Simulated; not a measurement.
# Pt20La4, a composed functional: a self-consistent calculation at fixed positions

Program: an electronic-structure code (development build), plane waves with its own PAW datasets. The cell is strained, with displaced atoms. It was generated, and needn't be a real material.

## Input

Lengths are in Å, energies in eV and positions fractional. Keys for the starting density, mixing and convergence are left out.

```yaml
crystal:
  lattice:
    - [7.822589, 4.746983, 4.084714]
    - [-2.78128, 4.737569, 4.415052]
    - [2.512501, -4.613206, 4.117515]
  atoms:
    - { symbol: Pt, position: [0.178433, 0.664768, 0.161107] }
    - { symbol: Pt, position: [0.169326, 0.156286, 0.663348] }
    - { symbol: Pt, position: [0.659897, 0.173684, 0.181588] }
    - { symbol: Pt, position: [0.66658, 0.67478, 0.664019] }
    - { symbol: Pt, position: [0.321861, 0.333473, 0.341254] }
    - { symbol: Pt, position: [0.333877, 0.830635, 0.844882] }
    - { symbol: Pt, position: [0.827826, 0.843071, 0.336232] }
    - { symbol: Pt, position: [0.83227, 0.334877, 0.820329] }
    - { symbol: Pt, position: [0.242719, 0.004013, 0.25289] }
    - { symbol: Pt, position: [0.247395, 0.491184, 0.760467] }
    - { symbol: Pt, position: [0.74536, 0.512878, 0.271032] }
    - { symbol: Pt, position: [0.748966, 0.996199, 0.752038] }
    - { symbol: Pt, position: [0.249763, 0.257008, 0.002122] }
    - { symbol: Pt, position: [0.245904, 0.759652, 0.502781] }
    - { symbol: Pt, position: [0.751608, 0.742535, 0.001023] }
    - { symbol: Pt, position: [0.747344, 0.249197, 0.505001] }
    - { symbol: Pt, position: [0.001428, 0.500085, 0.992388] }
    - { symbol: Pt, position: [0.000332, 0.999274, 0.502183] }
    - { symbol: Pt, position: [0.495993, 0.007812, 0.008155] }
    - { symbol: Pt, position: [0.501066, 0.503016, 0.492681] }
    - { symbol: La, position: [0.997601, 0.999278, 0.993026] }
    - { symbol: La, position: [0.996377, 0.497452, 0.503694] }
    - { symbol: La, position: [0.508375, 0.4899, 0.996309] }
    - { symbol: La, position: [0.496541, 0.001494, 0.501354] }
kpoints:
  mp_grid: { grid: [2, 3, 3], shift: [0.0, 0.5, 0.0] }
magnetization:
  spin_polarized: false
scf:
  occupations: { method: methfessel_paxton, width: 0.2778 }
  lower_state_search: "off"
hamiltonian:
  pseudopotentials: { kind: paw }
  xc: { exchange: r2scan, correlation: pbe }
basis:
  ecutwfc: 500
```

## Result

- Free energy: -275770.9241 eV per cell, -11490.4552 eV per atom (its zero depends on the PAW datasets)
- Energy extrapolated to zero smearing: -275770.9334 eV per cell
- Valence electrons: 404
- k-points at the start of the run: 10
- Spin: not polarised

Electrons near each atom are the smooth valence density's integral over a sphere (radii in Å: Pt 1.40, La 1.40). The spheres may overlap, only waves up to 11 Å⁻¹ are summed, and the values aren't ionic charges.

| Atom | Electrons |
|---|---|
| Pt 1 | 17.34 |
| Pt 2 | 17.38 |
| Pt 3 | 17.33 |
| Pt 4 | 17.38 |
| Pt 5 | 17.32 |
| Pt 6 | 17.28 |
| Pt 7 | 17.32 |
| Pt 8 | 17.34 |
| Pt 9 | 17.35 |
| Pt 10 | 17.31 |
| Pt 11 | 17.30 |
| Pt 12 | 17.27 |
| Pt 13 | 17.36 |
| Pt 14 | 17.32 |
| Pt 15 | 17.30 |
| Pt 16 | 17.39 |
| Pt 17 | 17.27 |
| Pt 18 | 17.34 |
| Pt 19 | 17.28 |
| Pt 20 | 17.29 |
| La 21 | 8.19 |
| La 22 | 8.21 |
| La 23 | 8.21 |
| La 24 | 8.22 |

Long-wave Fourier components of the smooth valence density, as its integral over the cell times exp(-iG·r), in electrons:

| h k l | d, Å | Re | Im |
|---|---|---|---|
| 1 0 0 | 9.227 | -0.76 | -1.13 |
| 0 1 0 | 6.476 | 0.93 | -0.55 |
| 1 1 0 | 6.390 | -1.71 | -0.94 |
| 0 0 1 | 6.209 | -3.60 | 0.69 |
| 1 0 1 | 6.047 | -2.38 | -1.54 |
| 0 1 -1 | 5.365 | -2.93 | 2.65 |
| 1 1 -1 | 4.676 | -86.3 | 4.68 |
| 1 -1 0 | 4.628 | 3.34 | -1.28 |
| 2 0 0 | 4.613 | -91.7 | -4.34 |
| 1 -1 1 | 4.601 | -85.9 | -0.24 |
| 1 0 -1 | 4.563 | 0.51 | -9.16 |
| 2 1 0 | 4.534 | -0.01 | -1.34 |
| 2 0 1 | 4.375 | -0.41 | 4.32 |
| 1 1 1 | 4.259 | -29.4 | 3.27 |

This state isn't known to be the ground state.
